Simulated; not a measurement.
# InCd2Ce, PBE: a self-consistent calculation at fixed positions

Program: an electronic-structure code (development build), plane waves with its own PAW datasets. The cell is a known structure type with other elements put in, then strained and with its atoms displaced. It was generated, and needn't be a real material.

## Input

Lengths are in Å, energies in eV and positions fractional. Keys for the starting density, mixing and convergence are left out.

```yaml
crystal:
  lattice:
    - [0.064059, 3.586243, 3.617454]
    - [3.735314, 0.011644, 3.669869]
    - [3.679839, 3.583183, 0.067118]
  atoms:
    - { symbol: In, position: [0.493017, 0.430566, 0.57168] }
    - { symbol: Cd, position: [0.241779, 0.233214, 0.254605] }
    - { symbol: Cd, position: [0.793858, 0.714129, 0.733036] }
    - { symbol: Ce, position: [0.024688, 0.988394, 0.993725] }
kpoints:
  mp_grid: { grid: [4, 4, 4], shift: [0.0, 0.0, 0.5] }
magnetization:
  spin_polarized: false
scf:
  occupations: { method: fermi_dirac }
  lower_state_search: "off"
hamiltonian:
  pseudopotentials: { kind: paw }
  xc: pbe
basis:
  ecutwfc: 420
```

## Result

- Free energy: -28683.0531 eV per cell, -7170.7633 eV per atom (its zero depends on the PAW datasets)
- Energy extrapolated to zero smearing: -28682.9389 eV per cell
- Valence electrons: 65
- k-points at the start of the run: 32
- Spin: not polarised

Electrons near each atom are the smooth valence density's integral over a sphere (radii in Å: In 1.40, Cd 1.40, Ce 1.40). The spheres may overlap, only waves up to 11 Å⁻¹ are summed, and the values aren't ionic charges.

| Atom | Electrons |
|---|---|
| In 1 | 11.48 |
| Cd 2 | 18.87 |
| Cd 3 | 18.86 |
| Ce 4 | 9.41 |

Long-wave Fourier components of the smooth valence density, as its integral over the cell times exp(-iG·r), in electrons:

| h k l | d, Å | Re | Im |
|---|---|---|---|
| 1 1 1 | 4.235 | -3.66 | -0.71 |
| 0 1 0 | 4.217 | -3.53 | -3.89 |
| 1 0 0 | 4.138 | 2.53 | -2.08 |
| 0 0 1 | 4.133 | -3.79 | 4.34 |
| 0 1 1 | 3.674 | -14.5 | -5.54 |
| 1 1 0 | 3.609 | -16.1 | 1.90 |
| 1 0 1 | 3.579 | -15.9 | -1.92 |
| 1 2 1 | 2.618 | 32.8 | 9.26 |
| 1 1 2 | 2.567 | 32.8 | 0.47 |
| 1 -1 0 | 2.561 | 31.5 | -9.58 |
| 2 1 1 | 2.546 | 32.8 | -0.63 |
| 0 1 -1 | 2.536 | 30.7 | 8.02 |
| 1 0 -1 | 2.533 | 31.5 | -1.05 |
| 1 2 2 | 2.229 | -4.96 | -0.47 |

This state isn't known to be the ground state.
